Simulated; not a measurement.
# Mn2S4, PBEsol: a self-consistent calculation at fixed positions

Program: an electronic-structure code (development build), plane waves with its own PAW datasets. The cell is a known structure type with other elements put in, at an estimated volume. It was generated, and needn't be a real material.

## Input

Lengths are in Å, energies in eV and positions fractional. Keys for the starting density, mixing and convergence are left out.

```yaml
crystal:
  lattice:
    - [1.550767, 2.686004, 0.0]
    - [-1.550767, 2.686004, 0.0]
    - [0.0, 0.0, 12.227019]
  atoms:
    - { symbol: Mn, position: [0.33333, 0.33334, 0.25], spin: 4.5 }
    - { symbol: Mn, position: [0.66666, 0.66667, 0.75], spin: 4.5 }
    - { symbol: S, position: [0.33333, 0.33334, 0.621] }
    - { symbol: S, position: [0.66666, 0.66667, 0.121] }
    - { symbol: S, position: [0.33333, 0.33334, 0.879] }
    - { symbol: S, position: [0.66667, 0.66667, 0.379] }
kpoints:
  mp_grid: { grid: [7, 7, 2], shift: [0.0, 0.0, 0.0] }
magnetization:
  spin_polarized: true
scf:
  occupations: { method: methfessel_paxton, width: 0.0145 }
hamiltonian:
  pseudopotentials: { kind: paw }
  xc: pbesol
basis:
  ecutwfc: 420
```

## Result

- Free energy: -11279.4100 eV per cell, -1879.9017 eV per atom (its zero depends on the PAW datasets)
- Energy extrapolated to zero smearing: -11279.4100 eV per cell
- Valence electrons: 54
- k-points at the start of the run: 16
- Spin: collinear
- Total spin moment of the cell: about 2.0 μB

Electrons near each atom are the smooth valence density's integral over a sphere (radii in Å: Mn 1.40, S 1.32). The spheres may overlap, only waves up to 11 Å⁻¹ are summed, and the values aren't ionic charges. The spin moments are the program's own, from other spheres that don't overlap.

| Atom | Electrons | Spin moment, μB |
|---|---|---|
| Mn 1 | 14.76 | 1.25 |
| Mn 2 | 14.76 | 1.25 |
| S 3 | 5.22 | -0.11 |
| S 4 | 5.22 | -0.11 |
| S 5 | 5.22 | -0.11 |
| S 6 | 5.22 | -0.11 |

Long-wave Fourier components of the smooth valence density, as its integral over the cell times exp(-iG·r), in electrons:

| h k l | d, Å | Re | Im |
|---|---|---|---|
| 0 0 2 | 6.114 | -26.0 | 0.00 |
| 0 0 4 | 3.057 | 10.5 | 0.00 |
| 1 1 0 | 2.686 | -13.8 | 0.00 |
| 0 1 0 | 2.686 | -13.8 | 0.00 |
| 1 0 0 | 2.686 | -13.8 | 0.00 |
| 0 1 1 | 2.623 | -11.7 | 0.00 |
| 0 1 -1 | 2.623 | 11.7 | 0.00 |
| 1 0 1 | 2.623 | -11.7 | 0.00 |
| 1 0 -1 | 2.623 | 11.7 | 0.00 |
| 1 1 1 | 2.623 | 11.7 | 0.00 |
| 1 1 -1 | 2.623 | -11.7 | 0.00 |
| 0 1 2 | 2.459 | 8.82 | 0.00 |
| 0 1 -2 | 2.459 | 8.82 | 0.00 |
| 1 0 2 | 2.459 | 8.82 | 0.00 |

This state isn't known to be the ground state.
